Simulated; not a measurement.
# SiMnF6, PBE with spin-orbit coupling: a self-consistent calculation at fixed positions

Program: an electronic-structure code (development build), plane waves with its own PAW datasets. The cell is a known structure type with other elements put in, then strained and with its atoms displaced. It was generated, and needn't be a real material.

## Input

Lengths are in Å, energies in eV and positions fractional. Keys for the starting density, mixing and convergence are left out.

```yaml
crystal:
  lattice:
    - [2.556112, 4.413802, -0.019491]
    - [-2.647349, 4.466478, 0.001756]
    - [0.011906, -2.969011, 4.590021]
  atoms:
    - { symbol: Si, position: [0.046066, 0.962208, 0.994087] }
    - { symbol: Mn, position: [0.43834, 0.560846, 0.467425], spin: 4.5, spin_axis: [0.50114, 0.86536, -0.00382] }
    - { symbol: F, position: [0.402731, 0.797105, 0.245724] }
    - { symbol: F, position: [0.044846, 0.384263, 0.304866] }
    - { symbol: F, position: [0.800758, 0.012141, 0.293869] }
    - { symbol: F, position: [0.58613, 0.210901, 0.698037] }
    - { symbol: F, position: [0.960845, 0.631789, 0.771906] }
    - { symbol: F, position: [0.141216, 0.958441, 0.734112] }
kpoints:
  mp_grid: { grid: [4, 4, 4], shift: [0.5, 0.5, 0.0] }
magnetization:
  noncollinear: true
  spin_orbit: true
scf:
  occupations: { method: fermi_dirac, width: 0.0177 }
hamiltonian:
  pseudopotentials: { kind: paw_fr }
  xc: pbe
basis:
  ecutwfc: 420
```

## Result

- Free energy: -9386.0568 eV per cell, -1173.2571 eV per atom (its zero depends on the PAW datasets)
- Energy extrapolated to zero smearing: -9386.0568 eV per cell
- Valence electrons: 61
- k-points at the start of the run: 64
- Spin: spinor wavefunctions
- Total spin moment of the cell: about (2.5, 4.3, 0.0) μB

Electrons near each atom are the smooth valence density's integral over a sphere (radii in Å: Si 1.40, Mn 1.40, F 0.96). The spheres may overlap, only waves up to 11 Å⁻¹ are summed, and the values aren't ionic charges. The spin moments are the program's own, under a smooth weight round each atom that overlaps its neighbours', so an atom can show some of a neighbour's spin and they needn't add up to the total.

| Atom | Electrons | Spin moment (x, y, z), μB |
|---|---|---|
| Si 1 | 4.86 | 0.01, 0.02, 0.00 |
| Mn 2 | 13.69 | 2.16, 3.73, -0.02 |
| F 3 | 6.75 | 0.11, 0.19, 0.00 |
| F 4 | 6.63 | 0.05, 0.09, 0.00 |
| F 5 | 6.59 | 0.03, 0.04, 0.00 |
| F 6 | 6.62 | 0.04, 0.06, 0.00 |
| F 7 | 6.74 | 0.02, 0.04, 0.00 |
| F 8 | 6.76 | 0.05, 0.09, 0.00 |

Long-wave Fourier components of the smooth valence density, as the integral over the cell of the density times exp(-iG·r), in electrons:

| h k l | d, Å | Re | Im |
|---|---|---|---|
| 0 0 1 | 4.584 | -15.6 | -2.24 |
| 0 1 0 | 4.308 | -2.70 | 6.22 |
| 1 1 -1 | 4.230 | -2.21 | -2.36 |
| 1 0 0 | 4.222 | -1.99 | -4.31 |
| 0 1 -1 | 3.774 | 7.88 | -1.82 |
| 1 0 -1 | 3.751 | 11.1 | -1.96 |
| 1 1 0 | 3.723 | 13.0 | 2.94 |
| 0 1 1 | 2.745 | 9.67 | 1.80 |
| 1 1 -2 | 2.724 | 8.29 | -0.21 |
| 1 0 1 | 2.709 | 8.79 | 6.05 |
| 1 -1 0 | 2.601 | -2.11 | 5.92 |
| 1 2 -1 | 2.595 | -10.4 | -9.40 |
| 2 1 -1 | 2.550 | 0.92 | -1.54 |
| 1 0 -2 | 2.349 | -12.4 | -6.34 |

This state isn't known to be the ground state.
